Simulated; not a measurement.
# S4Na2Cr2, LDA: a self-consistent calculation at fixed positions

Program: an electronic-structure code (development build), plane waves with its own PAW datasets. The cell is strained, with displaced atoms. It was generated, and needn't be a real material.

## Input

Lengths are in Å, energies in eV and positions fractional. Keys for the starting density, mixing and convergence are left out.

```yaml
crystal:
  lattice:
    - [5.250586, 3.067607, 0.018308]
    - [-1.718029, 3.011892, 0.010963]
    - [1.757021, 1.050002, 6.522586]
  symmetry: { detect: false, time_reversal: true }
  atoms:
    - { symbol: S, position: [0.220246, 0.482605, 0.785338] }
    - { symbol: S, position: [0.7217, 0.021074, 0.798154] }
    - { symbol: S, position: [0.25754, 0.01624, 0.213815] }
    - { symbol: S, position: [0.739069, 0.435449, 0.221461] }
    - { symbol: Na, position: [0.9783, 0.520431, 0.546054] }
    - { symbol: Na, position: [0.503571, 0.974987, 0.491049] }
    - { symbol: Cr, position: [0.023988, 0.048638, 0.984123], spin: 3.0 }
    - { symbol: Cr, position: [0.523663, 0.48768, 0.978134], spin: 3.0 }
kpoints:
  mp_grid: { grid: [3, 5, 3], shift: [0.0, 0.0, 0.5] }
magnetization:
  spin_polarized: true
  magnetic_field: -7.0
scf:
  occupations: { method: fermi_dirac, width: 0.0322 }
  lower_state_search: standard
hamiltonian:
  pseudopotentials: { kind: paw }
  xc: lda
basis:
  ecutwfc: 420
```

## Result

- Free energy: -13063.3422 eV per cell, -1632.9178 eV per atom (its zero depends on the PAW datasets)
- Energy extrapolated to zero smearing: -13063.3422 eV per cell
- Valence electrons: 70
- k-points at the start of the run: 23
- Spin: collinear
- Total spin moment of the cell: about 0.0 μB

Electrons near each atom are the smooth valence density's integral over a sphere (radii in Å: S 1.32, Na 1.40, Cr 1.40). The spheres may overlap, only waves up to 11 Å⁻¹ are summed, and the values aren't ionic charges. The spin moments are the program's own, from other spheres that don't overlap.

| Atom | Electrons | Spin moment, μB |
|---|---|---|
| S 1 | 5.52 | 0.00 |
| S 2 | 5.56 | -0.01 |
| S 3 | 5.30 | 0.01 |
| S 4 | 5.34 | 0.01 |
| Na 5 | 8.46 | 0.01 |
| Na 6 | 8.45 | -0.01 |
| Cr 7 | 13.49 | 2.31 |
| Cr 8 | 13.50 | -2.34 |

Long-wave Fourier components of the smooth valence density, as the integral over the cell of the density times exp(-iG·r), in electrons:

| h k l | d, Å | Re | Im |
|---|---|---|---|
| 0 0 1 | 6.516 | 13.7 | 4.65 |
| 1 0 0 | 5.796 | -0.60 | 1.26 |
| 1 0 1 | 5.177 | 0.04 | 1.72 |
| 1 0 -1 | 3.798 | 0.50 | -3.58 |
| 0 1 0 | 3.467 | -0.24 | -4.34 |
| 1 0 2 | 3.298 | -1.03 | -4.17 |
| 0 0 2 | 3.258 | 20.8 | 2.27 |
| 0 1 1 | 3.069 | -0.72 | -8.80 |
| 0 1 -1 | 3.053 | 0.23 | -2.98 |
| 2 0 1 | 3.007 | 4.49 | -3.49 |
| 1 1 0 | 2.986 | 4.34 | -5.47 |
| 1 -1 0 | 2.965 | 3.58 | -1.13 |
| 2 0 0 | 2.898 | 20.7 | -5.92 |
| 1 1 1 | 2.897 | 21.1 | -4.47 |

This state isn't known to be the ground state.
